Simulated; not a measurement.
# Cu2La2Se2O2, PBEsol with spin-orbit coupling: a self-consistent calculation at fixed positions

Program: an electronic-structure code (development build), plane waves with its own PAW datasets. The cell is strained, with displaced atoms. It was generated, and needn't be a real material.

## Input

Lengths are in Å, energies in eV and positions fractional. Keys for the starting density, mixing and convergence are left out.

```yaml
crystal:
  lattice:
    - [4.324361, 0.076701, -0.117523]
    - [0.076701, 3.992035, 0.038973]
    - [-0.254211, 0.084302, 8.768579]
  atoms:
    - { symbol: Cu, position: [0.253694, 0.73415, 0.51584], spin: 1, spin_axis: [-0.02898, 0.00961, 0.99953] }
    - { symbol: Cu, position: [0.758325, 0.244248, 0.516034], spin: 1, spin_axis: [-0.02898, 0.00961, 0.99953] }
    - { symbol: La, position: [0.292795, 0.272874, 0.14178] }
    - { symbol: La, position: [0.720547, 0.792436, 0.862514] }
    - { symbol: Se, position: [0.293076, 0.263953, 0.68668] }
    - { symbol: Se, position: [0.740432, 0.694704, 0.342538] }
    - { symbol: O, position: [0.196005, 0.736799, 0.011818] }
    - { symbol: O, position: [0.780152, 0.269046, 0.995291] }
kpoints:
  mp_grid: { grid: [4, 5, 2], shift: [0.0, 0.5, 0.0] }
magnetization:
  noncollinear: true
  spin_orbit: true
scf:
  occupations: { method: fermi_dirac }
hamiltonian:
  pseudopotentials: { kind: paw_fr }
  xc: pbesol
basis:
  ecutwfc: 420
```

## Result

- Free energy: -37491.6189 eV per cell, -4686.4524 eV per atom (its zero depends on the PAW datasets)
- Energy extrapolated to zero smearing: -37491.6188 eV per cell
- Valence electrons: 104
- k-points at the start of the run: 40
- Spin: spinor wavefunctions, with every site's spin moment under 0.01 μB

Electrons near each atom are the smooth valence density's integral over a sphere (radii in Å: Cu 1.40, La 1.40, Se 1.40, O 0.95). The spheres may overlap, only waves up to 11 Å⁻¹ are summed, and the values aren't ionic charges.

| Atom | Electrons |
|---|---|
| Cu 1 | 18.43 |
| Cu 2 | 18.46 |
| La 3 | 8.30 |
| La 4 | 8.30 |
| Se 5 | 15.16 |
| Se 6 | 15.11 |
| O 7 | 5.68 |
| O 8 | 5.67 |

Long-wave Fourier components of the smooth valence density, as its integral over the cell times exp(-iG·r), in electrons:

| h k l | d, Å | Re | Im |
|---|---|---|---|
| 0 0 1 | 8.757 | -26.8 | 4.55 |
| 0 0 2 | 4.378 | 26.4 | -4.31 |
| 1 0 0 | 4.317 | -3.96 | 0.80 |
| 0 1 0 | 3.989 | -6.82 | -0.91 |
| 1 0 -1 | 3.962 | -10.2 | 0.38 |
| 1 0 1 | 3.788 | 14.8 | -3.90 |
| 0 1 1 | 3.659 | 16.4 | 2.60 |
| 0 1 -1 | 3.602 | -10.2 | -5.55 |
| 1 0 -2 | 3.165 | 33.1 | 1.95 |
| 1 0 2 | 2.990 | -20.6 | 4.91 |
| 1 1 0 | 2.987 | 9.71 | 2.80 |
| 0 1 2 | 2.980 | -23.6 | 2.74 |
| 0 0 3 | 2.919 | -4.97 | 2.41 |
| 0 1 -2 | 2.919 | 23.5 | 4.51 |

This state isn't known to be the ground state.
